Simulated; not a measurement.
# BBaGeH, PBE: a self-consistent calculation at fixed positions

Program: an electronic-structure code (development build), plane waves with its own PAW datasets. The cell is a known structure type with other elements put in, then strained and with its atoms displaced. It was generated, and needn't be a real material.

## Input

Lengths are in Å, energies in eV and positions fractional. Keys for the starting density, mixing and convergence are left out.

```yaml
crystal:
  lattice:
    - [2.062504, 3.6541, 0.001677]
    - [-2.057672, 3.651311, -0.028964]
    - [0.036894, -0.018969, 5.045762]
  atoms:
    - { symbol: B, position: [0.634279, 0.722161, 0.573052] }
    - { symbol: Ba, position: [0.989023, 0.986842, 0.987746] }
    - { symbol: Ge, position: [0.315159, 0.371476, 0.449346] }
    - { symbol: H, position: [0.705769, 0.646461, 0.898654] }
kpoints:
  mp_grid: { grid: [5, 5, 4], shift: [0.0, 0.5, 0.5] }
magnetization:
  spin_polarized: false
scf:
  occupations: { method: fermi_dirac, width: 0.1348 }
  lower_state_search: "off"
hamiltonian:
  pseudopotentials: { kind: paw }
  xc: pbe
basis:
  ecutwfc: 420
```

## Result

- Free energy: -10416.0723 eV per cell, -2604.0181 eV per atom (its zero depends on the PAW datasets)
- Energy extrapolated to zero smearing: -10416.0696 eV per cell
- Valence electrons: 28
- k-points at the start of the run: 50
- Spin: not polarised

Electrons near each atom are the smooth valence density's integral over a sphere (radii in Å: B 1.15, Ba 1.40, Ge 1.40, H 0.66). The spheres may overlap, only waves up to 11 Å⁻¹ are summed, and the values aren't ionic charges.

| Atom | Electrons |
|---|---|
| B 1 | 2.31 |
| Ba 2 | 7.44 |
| Ge 3 | 12.83 |
| H 4 | 0.66 |

Long-wave Fourier components of the smooth valence density, as its integral over the cell times exp(-iG·r), in electrons:

| h k l | d, Å | Re | Im |
|---|---|---|---|
| 0 0 1 | 5.045 | -6.23 | -1.74 |
| 1 1 0 | 3.653 | -1.13 | 8.62 |
| 1 0 0 | 3.591 | -1.06 | -7.44 |
| 0 1 0 | 3.586 | -3.61 | -5.02 |
| 1 1 -1 | 2.969 | 3.65 | -8.31 |
| 1 1 1 | 2.948 | 10.7 | -6.59 |
| 0 1 -1 | 2.946 | 12.6 | 4.11 |
| 1 0 1 | 2.938 | 3.86 | 9.22 |
| 1 0 -1 | 2.913 | 11.0 | 7.21 |
| 0 1 1 | 2.901 | 6.18 | 8.12 |
| 0 0 2 | 2.523 | 9.85 | 5.32 |
| 2 1 0 | 2.098 | 9.63 | 0.03 |
| 1 2 0 | 2.095 | 9.09 | -2.63 |
| 1 1 -2 | 2.083 | 2.64 | 6.94 |

This state isn't known to be the ground state.
